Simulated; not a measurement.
# La2BiO2, revPBE: a self-consistent calculation at fixed positions

Program: an electronic-structure code (development build), plane waves with its own PAW datasets. The cell is a known structure type with other elements put in, at an estimated volume. It was generated, and needn't be a real material.

## Input

Lengths are in Å, energies in eV and positions fractional. Keys for the starting density, mixing and convergence are left out.

```yaml
crystal:
  lattice:
    - [0.0, 4.119534, 0.0]
    - [4.119534, 0.0, 0.0]
    - [2.059767, 2.059767, -7.013624]
  atoms:
    - { symbol: La, position: [0.344, 0.344, 0.312] }
    - { symbol: La, position: [0.656, 0.656, 0.688] }
    - { symbol: Bi, position: [0.0, 0.0, 0.0] }
    - { symbol: O, position: [0.25, 0.75, 0.5] }
    - { symbol: O, position: [0.75, 0.25, 0.5] }
kpoints:
  mp_grid: { grid: [5, 5, 3], shift: [0.5, 0.5, 0.5] }
magnetization:
  spin_polarized: false
scf:
  occupations: { method: methfessel_paxton, width: 0.0246 }
  lower_state_search: "off"
hamiltonian:
  pseudopotentials: { kind: paw }
  xc: revpbe
basis:
  ecutwfc: 420
```

## Result

- Free energy: -26066.9382 eV per cell, -5213.3876 eV per atom (its zero depends on the PAW datasets)
- Energy extrapolated to zero smearing: -26066.9382 eV per cell
- Valence electrons: 49
- k-points at the start of the run: 24
- Spin: not polarised

Electrons near each atom are the smooth valence density's integral over a sphere (radii in Å: La 1.40, Bi 1.40, O 0.95). The spheres may overlap, only waves up to 11 Å⁻¹ are summed, and the values aren't ionic charges.

| Atom | Electrons |
|---|---|
| La 1 | 8.20 |
| La 2 | 8.20 |
| Bi 3 | 12.90 |
| O 4 | 5.66 |
| O 5 | 5.66 |

Long-wave Fourier components of the smooth valence density, as its integral over the cell times exp(-iG·r), in electrons:

| h k l | d, Å | Re | Im |
|---|---|---|---|
| 0 0 1 | 7.014 | -5.15 | 0.00 |
| 0 1 0 | 3.953 | 3.69 | 0.00 |
| 0 1 1 | 3.953 | 3.69 | 0.00 |
| 1 0 0 | 3.953 | 3.69 | 0.00 |
| 1 0 1 | 3.953 | 3.69 | 0.00 |
| 0 0 2 | 3.507 | 11.9 | 0.00 |
| 0 1 2 | 3.091 | 16.4 | 0.00 |
| 0 1 -1 | 3.091 | 16.4 | 0.00 |
| 1 0 2 | 3.091 | 16.4 | 0.00 |
| 1 0 -1 | 3.091 | 16.4 | 0.00 |
| 1 1 1 | 2.913 | 6.37 | 0.00 |
| 1 -1 0 | 2.913 | 6.37 | 0.00 |
| 1 1 0 | 2.690 | 12.8 | 0.00 |
| 1 1 2 | 2.690 | 12.8 | 0.00 |

This state isn't known to be the ground state.
